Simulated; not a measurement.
# Lu2N6C3, r2SCAN: a self-consistent calculation at fixed positions

Program: an electronic-structure code (development build), plane waves with its own PAW datasets. The cell is strained, with displaced atoms. It was generated, and needn't be a real material.

## Input

Lengths are in Å, energies in eV and positions fractional. Keys for the starting density, mixing and convergence are left out.

```yaml
crystal:
  lattice:
    - [3.222691, 1.88572, 4.98568]
    - [-3.185141, 1.843545, 4.977219]
    - [-0.01775, -3.687114, 4.965855]
  atoms:
    - { symbol: Lu, position: [0.178144, 0.171681, 0.170647] }
    - { symbol: Lu, position: [0.831918, 0.826343, 0.830161] }
    - { symbol: "N", position: [0.817485, 0.417409, 0.005823] }
    - { symbol: "N", position: [0.007729, 0.819502, 0.403678] }
    - { symbol: "N", position: [0.414394, 0.006995, 0.818673] }
    - { symbol: "N", position: [0.995766, 0.588863, 0.176467] }
    - { symbol: "N", position: [0.586167, 0.182493, 0.993034] }
    - { symbol: "N", position: [0.174849, 0.989588, 0.594862] }
    - { symbol: C, position: [0.293383, 0.00307, 0.702934] }
    - { symbol: C, position: [0.70011, 0.292898, 0.99642] }
    - { symbol: C, position: [0.001464, 0.702586, 0.300437] }
kpoints:
  mp_grid: { grid: [4, 4, 4], shift: [0.5, 0.0, 0.0] }
magnetization:
  spin_polarized: false
scf:
  occupations: { method: fermi_dirac }
  lower_state_search: "off"
hamiltonian:
  pseudopotentials: { kind: paw }
  xc: r2scan
basis:
  ecutwfc: 500
```

## Result

- Free energy: -32559.9714 eV per cell, -2959.9974 eV per atom (its zero depends on the PAW datasets)
- Energy extrapolated to zero smearing: -32559.9714 eV per cell
- Valence electrons: 92
- k-points at the start of the run: 32
- Spin: not polarised

Electrons near each atom are the smooth valence density's integral over a sphere (radii in Å: Lu 1.40, N 1.02, C 1.06). The spheres may overlap, only waves up to 11 Å⁻¹ are summed, and the values aren't ionic charges.

| Atom | Electrons |
|---|---|
| Lu 1 | 22.88 |
| Lu 2 | 22.90 |
| N 3 | 5.21 |
| N 4 | 5.46 |
| N 5 | 5.29 |
| N 6 | 5.30 |
| N 7 | 5.44 |
| N 8 | 5.35 |
| C 9 | 4.98 |
| C 10 | 4.99 |
| C 11 | 5.17 |

Long-wave Fourier components of the smooth valence density, as the integral over the cell of the density times exp(-iG·r), in electrons:

| h k l | d, Å | Re | Im |
|---|---|---|---|
| 1 0 0 | 5.237 | 26.4 | -0.67 |
| 0 0 1 | 5.194 | 27.2 | 0.09 |
| 0 1 0 | 5.177 | 26.2 | 0.28 |
| 1 1 1 | 4.976 | -30.8 | 1.29 |
| 1 1 0 | 4.466 | -24.3 | 0.93 |
| 0 1 1 | 4.459 | -23.6 | 0.11 |
| 1 0 1 | 4.436 | -24.0 | 0.63 |
| 1 0 -1 | 3.223 | 23.2 | 19.4 |
| 1 -1 0 | 3.204 | 23.2 | -22.0 |
| 0 1 -1 | 3.187 | 22.8 | -20.0 |
| 2 1 1 | 3.110 | -9.31 | 0.83 |
| 1 2 1 | 3.092 | -9.25 | 0.45 |
| 1 1 2 | 3.089 | -10.5 | 0.56 |
| 1 -1 -1 | 2.741 | 4.73 | -0.86 |

This state isn't known to be the ground state.
